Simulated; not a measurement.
# RuV, PBEsol +U: a self-consistent calculation at fixed positions

Program: an electronic-structure code (development build), plane waves with its own PAW datasets. The cell matches entry 1527436 of the Crystallography Open Database, at 1.017 times its volume per atom.

## Input

Lengths are in Å, energies in eV and positions fractional. Keys for the starting density, mixing and convergence are left out.

```yaml
crystal:
  lattice:
    - [2.97673605, 0.0, 0.0]
    - [0.0, 2.97673605, 0.0]
    - [0.0, 0.0, 3.10747108]
  atoms:
    - { symbol: Ru, position: [0.0, 0.0, 0.0], spin: 2.0 }
    - { symbol: V, position: [0.5, 0.5, 0.5], spin: 2.0 }
kpoints:
  mp_grid: { grid: [6, 6, 6], shift: [0.5, 0.5, 0.5] }
magnetization:
  spin_polarized: true
scf:
  occupations: { method: cold, width: 0.1085 }
hamiltonian:
  pseudopotentials: { kind: paw }
  xc: pbesol
  hubbard:
    projectors: all-electron-ortho-atomic
    sites: [{ species: Ru, l: d, u: 3.94, j: 0.71 }]
basis:
  ecutwfc: 420
```

## Result

- Free energy: -8699.1452 eV per cell, -4349.5726 eV per atom (its zero depends on the PAW datasets)
- Energy extrapolated to zero smearing: -8699.1457 eV per cell
- Valence electrons: 29
- k-points at the start of the run: 18
- Spin: collinear
- Total spin moment of the cell: about 0.8 μB

Electrons near each atom are the smooth valence density's integral over a sphere (radii in Å: Ru 1.40, V 1.40). The spheres may overlap, only waves up to 11 Å⁻¹ are summed, and the values aren't ionic charges. The spin moments are the program's own, from other spheres that don't overlap.

| Atom | Electrons | Spin moment, μB |
|---|---|---|
| Ru 1 | 15.39 | -0.11 |
| V 2 | 12.45 | 0.82 |

Eigenvalues of the Hubbard occupation matrices (spin up; spin down):

- Ru 1 4d: 0.60 0.64 0.80 0.81 0.81; 0.65 0.66 0.83 0.83 0.83

Long-wave Fourier components of the smooth valence density, as its integral over the cell times exp(-iG·r), in electrons:

| h k l | d, Å | Re | Im |
|---|---|---|---|
| 0 0 1 | 3.107 | 1.48 | 0.00 |
| 0 1 0 | 2.977 | 1.35 | 0.00 |
| 1 0 0 | 2.977 | 1.35 | 0.00 |
| 0 1 1 | 2.150 | 12.5 | 0.00 |
| 0 1 -1 | 2.150 | 12.5 | 0.00 |
| 1 0 1 | 2.150 | 12.5 | 0.00 |
| 1 0 -1 | 2.150 | 12.5 | 0.00 |
| 1 1 0 | 2.105 | 12.2 | 0.00 |
| 1 -1 0 | 2.105 | 12.2 | 0.00 |
| 1 1 1 | 1.743 | -0.29 | 0.00 |
| 1 1 -1 | 1.743 | -0.29 | 0.00 |
| 1 -1 1 | 1.743 | -0.29 | 0.00 |
| 1 -1 -1 | 1.743 | -0.29 | 0.00 |
| 0 0 2 | 1.554 | 7.29 | 0.00 |

This state isn't known to be the ground state.
